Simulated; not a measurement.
# In2Te4K2, RPBE: a self-consistent calculation at fixed positions

Program: an electronic-structure code (development build), plane waves with its own PAW datasets. The cell is a known structure type with other elements put in, at an estimated volume, with no exact symmetry. It was generated, and needn't be a real material.

## Input

Lengths are in Å, energies in eV and positions fractional. Keys for the starting density, mixing and convergence are left out.

```yaml
crystal:
  lattice:
    - [-4.28633181, 4.31433573, 3.55828278]
    - [4.41231702, -4.26510562, 3.64677445]
    - [4.34700813, 4.32578194, -3.50152463]
  atoms:
    - { symbol: In, position: [0.776235, 0.261368, 0.501941] }
    - { symbol: In, position: [0.244068, 0.764414, 0.494265] }
    - { symbol: Te, position: [0.689516, 0.161155, 0.833869] }
    - { symbol: Te, position: [0.188745, 0.327022, 0.513307] }
    - { symbol: Te, position: [0.320547, 0.84891, 0.142191] }
    - { symbol: Te, position: [0.804768, 0.66711, 0.496295] }
    - { symbol: K, position: [0.262863, 0.293273, 0.008681] }
    - { symbol: K, position: [0.751655, 0.7548, 0.035263] }
kpoints:
  mp_grid: { grid: [3, 3, 3], shift: [0.0, 0.0, 0.0] }
magnetization:
  spin_polarized: false
scf:
  occupations: { method: tetrahedron }
  lower_state_search: "off"
hamiltonian:
  pseudopotentials: { kind: paw }
  xc: rpbe
basis:
  ecutwfc: 420
```

## Result

- Free energy: -42257.1789 eV per cell, -5282.1474 eV per atom (its zero depends on the PAW datasets)
- Valence electrons: 108
- k-points at the start of the run: 14
- Spin: not polarised

Electrons near each atom are the smooth valence density's integral over a sphere (radii in Å: In 1.40, Te 1.40, K 1.40). The spheres may overlap, only waves up to 11 Å⁻¹ are summed, and the values aren't ionic charges.

| Atom | Electrons |
|---|---|
| In 1 | 11.48 |
| In 2 | 11.39 |
| Te 3 | 14.17 |
| Te 4 | 14.16 |
| Te 5 | 14.14 |
| Te 6 | 14.15 |
| K 7 | 7.84 |
| K 8 | 7.84 |

Long-wave Fourier components of the smooth valence density, as the integral over the cell of the density times exp(-iG·r), in electrons:

| h k l | d, Å | Re | Im |
|---|---|---|---|
| 0 0 1 | 6.191 | -19.4 | -0.32 |
| 1 -1 0 | 6.108 | -16.5 | 1.23 |
| 0 1 0 | 5.657 | 0.49 | -0.47 |
| 1 0 0 | 5.567 | 0.48 | 0.42 |
| 0 1 -1 | 5.496 | -1.88 | 1.74 |
| 1 0 -1 | 5.471 | -0.10 | -2.11 |
| 1 -1 -1 | 4.377 | 7.23 | 3.52 |
| 1 -1 1 | 4.319 | -1.84 | -0.68 |
| 1 1 -1 | 3.601 | 15.1 | 1.85 |
| 0 1 1 | 3.501 | 32.4 | 0.92 |
| 1 0 1 | 3.465 | -28.9 | -0.83 |
| 1 -2 0 | 3.453 | -39.5 | -0.91 |
| 1 -2 1 | 3.402 | 23.6 | -0.61 |
| 1 0 -2 | 3.396 | 28.6 | -3.61 |

This state isn't known to be the ground state.
